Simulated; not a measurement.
# SnRb2I6, a composed functional: a self-consistent calculation at fixed positions

Program: an electronic-structure code (development build), plane waves with its own PAW datasets. The cell is strained, with displaced atoms. It was generated, and needn't be a real material.

## Input

Lengths are in Å, energies in eV and positions fractional. Keys for the starting density, mixing and convergence are left out.

```yaml
crystal:
  lattice:
    - [-0.041409, 5.745158, 5.801202]
    - [5.843461, -0.11126, 5.871053]
    - [5.768115, 5.739664, -0.035915]
  atoms:
    - { symbol: Sn, position: [0.06299, 0.959918, 0.945951] }
    - { symbol: Rb, position: [0.281484, 0.233053, 0.293432] }
    - { symbol: Rb, position: [0.801079, 0.733785, 0.758828] }
    - { symbol: I, position: [0.768562, 0.262067, 0.232887] }
    - { symbol: I, position: [0.249227, 0.808813, 0.20652] }
    - { symbol: I, position: [0.217603, 0.734514, 0.766913] }
    - { symbol: I, position: [0.710369, 0.189027, 0.83295] }
    - { symbol: I, position: [0.171939, 0.239116, 0.821411] }
    - { symbol: I, position: [0.750725, 0.692525, 0.285675] }
kpoints:
  mp_grid: { grid: [3, 3, 3], shift: [0.0, 0.5, 0.5] }
magnetization:
  spin_polarized: false
scf:
  occupations: { method: fermi_dirac }
  lower_state_search: "off"
hamiltonian:
  pseudopotentials: { kind: paw }
  xc: { exchange: { pbe: 0.18, rpbe: 0.82 }, correlation: pbesol }
basis:
  ecutwfc: 420
```

## Result

- Free energy: -57788.3876 eV per cell, -6420.9320 eV per atom (its zero depends on the PAW datasets)
- Energy extrapolated to zero smearing: -57788.3572 eV per cell
- Valence electrons: 134
- k-points at the start of the run: 14
- Spin: not polarised

Electrons near each atom are the smooth valence density's integral over a sphere (radii in Å: Sn 1.40, Rb 1.40, I 1.40). The spheres may overlap, only waves up to 11 Å⁻¹ are summed, and the values aren't ionic charges.

| Atom | Electrons |
|---|---|
| Sn 1 | 12.52 |
| Rb 2 | 7.43 |
| Rb 3 | 7.44 |
| I 4 | 15.12 |
| I 5 | 15.16 |
| I 6 | 15.27 |
| I 7 | 15.11 |
| I 8 | 15.26 |
| I 9 | 15.08 |

Long-wave Fourier components of the smooth valence density, as the integral over the cell of the density times exp(-iG·r), in electrons:

| h k l | d, Å | Re | Im |
|---|---|---|---|
| 0 1 0 | 6.826 | 16.0 | 1.99 |
| 1 0 0 | 6.718 | 20.4 | -2.83 |
| 0 0 1 | 6.709 | 27.9 | 1.32 |
| 1 1 1 | 6.654 | 4.92 | 1.76 |
| 1 1 0 | 5.853 | 25.5 | -7.41 |
| 0 1 1 | 5.825 | 23.7 | 0.27 |
| 1 0 1 | 5.796 | 28.8 | 3.53 |
| 0 1 -1 | 4.156 | 6.26 | -13.3 |
| 1 -1 0 | 4.151 | -7.68 | -13.4 |
| 1 2 1 | 4.141 | -5.94 | -7.56 |
| 1 0 -1 | 4.118 | -4.44 | -16.4 |
| 2 1 1 | 4.082 | -4.21 | -17.9 |
| 1 1 2 | 4.069 | -6.29 | -4.04 |
| 1 2 0 | 3.555 | 19.2 | 3.65 |

This state isn't known to be the ground state.
